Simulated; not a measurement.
# CmAs, PBE: a self-consistent calculation at fixed positions

Program: an electronic-structure code (development build), plane waves with its own PAW datasets. The cell is strained, with displaced atoms. It was generated, and needn't be a real material.

## Input

Lengths are in Å, energies in eV and positions fractional. Keys for the starting density, mixing and convergence are left out.

```yaml
crystal:
  lattice:
    - [0.130364, 3.023452, 3.060219]
    - [3.053123, 0.050408, 3.140175]
    - [2.964038, 3.014323, 0.139493]
  atoms:
    - { symbol: Cm, position: [0.493275, 0.476167, 0.523217] }
    - { symbol: As, position: [0.994916, 0.988254, 0.978062] }
kpoints:
  mp_grid: { grid: [5, 5, 5], shift: [0.0, 0.5, 0.5] }
magnetization:
  spin_polarized: false
scf:
  occupations: { method: fermi_dirac }
  lower_state_search: "off"
hamiltonian:
  pseudopotentials: { kind: paw }
  xc: pbe
basis:
  ecutwfc: 420
```

## Result

- Free energy: -21048.2683 eV per cell, -10524.1342 eV per atom (its zero depends on the PAW datasets)
- Energy extrapolated to zero smearing: -21047.9169 eV per cell
- Valence electrons: 33
- k-points at the start of the run: 63
- Spin: not polarised

Electrons near each atom are the smooth valence density's integral over a sphere (radii in Å: Cm 1.40, As 1.40). The spheres may overlap, only waves up to 11 Å⁻¹ are summed, and the values aren't ionic charges.

| Atom | Electrons |
|---|---|
| Cm 1 | 15.42 |
| As 2 | 14.15 |

Long-wave Fourier components of the smooth valence density, as its integral over the cell times exp(-iG·r), in electrons:

| h k l | d, Å | Re | Im |
|---|---|---|---|
| 1 1 1 | 3.573 | -0.34 | 2.21 |
| 0 1 0 | 3.495 | 0.14 | -0.83 |
| 1 0 0 | 3.370 | 0.15 | -0.10 |
| 0 0 1 | 3.358 | 0.17 | 3.07 |
| 1 1 0 | 3.024 | 19.6 | 2.91 |
| 1 0 1 | 2.993 | 19.4 | 0.72 |
| 0 1 1 | 2.937 | 19.1 | 2.13 |
| 1 2 1 | 2.188 | 13.7 | 3.67 |
| 2 1 1 | 2.148 | 13.6 | 2.63 |
| 1 1 2 | 2.110 | 13.0 | 2.19 |
| 0 1 -1 | 2.107 | 13.3 | 1.28 |
| 1 -1 0 | 2.083 | 13.3 | -0.95 |
| 1 0 -1 | 2.034 | 12.8 | 0.30 |
| 2 2 1 | 1.868 | 1.47 | 1.14 |

This state isn't known to be the ground state.
